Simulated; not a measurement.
# KCu2Se2, PBE: a self-consistent calculation at fixed positions

Program: an electronic-structure code (development build), plane waves with its own PAW datasets. The cell matches entry 1533603 of the Crystallography Open Database, at 0.993 times its volume per atom.

## Input

Lengths are in Å, energies in eV and positions fractional. Keys for the starting density, mixing and convergence are left out.

```yaml
crystal:
  lattice:
    - [-2.820049, 2.834015, 0.0]
    - [2.820049, 0.0, 6.804728]
    - [2.820049, 2.834015, 0.0]
  atoms:
    - { symbol: K, position: [0.5, 0.0, 0.5] }
    - { symbol: Cu, position: [0.25, 0.5, 0.25] }
    - { symbol: Cu, position: [0.75, 0.5, 0.75] }
    - { symbol: Se, position: [0.1428, 0.2856, 0.8572] }
    - { symbol: Se, position: [0.8572, 0.7144, 0.1428] }
kpoints:
  mp_grid: { grid: [5, 3, 5], shift: [0.0, 0.5, 0.0] }
magnetization:
  spin_polarized: false
scf:
  occupations: { method: cold, width: 0.0539 }
  lower_state_search: "off"
hamiltonian:
  pseudopotentials: { kind: paw }
  xc: pbe
basis:
  ecutwfc: 420
```

## Result

- Free energy: -25728.9785 eV per cell, -5145.7957 eV per atom (its zero depends on the PAW datasets)
- Energy extrapolated to zero smearing: -25728.9791 eV per cell
- Valence electrons: 79
- k-points at the start of the run: 24
- Spin: not polarised

Electrons near each atom are the smooth valence density's integral over a sphere (radii in Å: K 1.40, Cu 1.40, Se 1.40). The spheres may overlap, only waves up to 11 Å⁻¹ are summed, and the values aren't ionic charges.

| Atom | Electrons |
|---|---|
| K 1 | 7.76 |
| Cu 2 | 18.55 |
| Cu 3 | 18.55 |
| Se 4 | 15.10 |
| Se 5 | 15.10 |

Long-wave Fourier components of the smooth valence density, as its integral over the cell times exp(-iG·r), in electrons:

| h k l | d, Å | Re | Im |
|---|---|---|---|
| 0 1 0 | 6.805 | -34.6 | 0.00 |
| 0 0 1 | 3.836 | 9.53 | 0.00 |
| 0 1 1 | 3.836 | 9.53 | 0.00 |
| 1 0 0 | 3.836 | 9.53 | 0.00 |
| 1 -1 0 | 3.836 | 9.53 | 0.00 |
| 0 2 0 | 3.402 | 15.0 | 0.00 |
| 0 1 -1 | 2.999 | -24.6 | 0.00 |
| 1 1 0 | 2.999 | -24.6 | 0.00 |
| 1 -2 0 | 2.999 | -24.6 | 0.00 |
| 0 2 1 | 2.999 | -24.6 | 0.00 |
| 1 0 1 | 2.834 | -2.58 | 0.00 |
| 1 -1 -1 | 2.820 | -2.61 | 0.00 |
| 1 1 1 | 2.616 | 27.2 | 0.00 |
| 1 -1 1 | 2.616 | 27.2 | 0.00 |

This state isn't known to be the ground state.
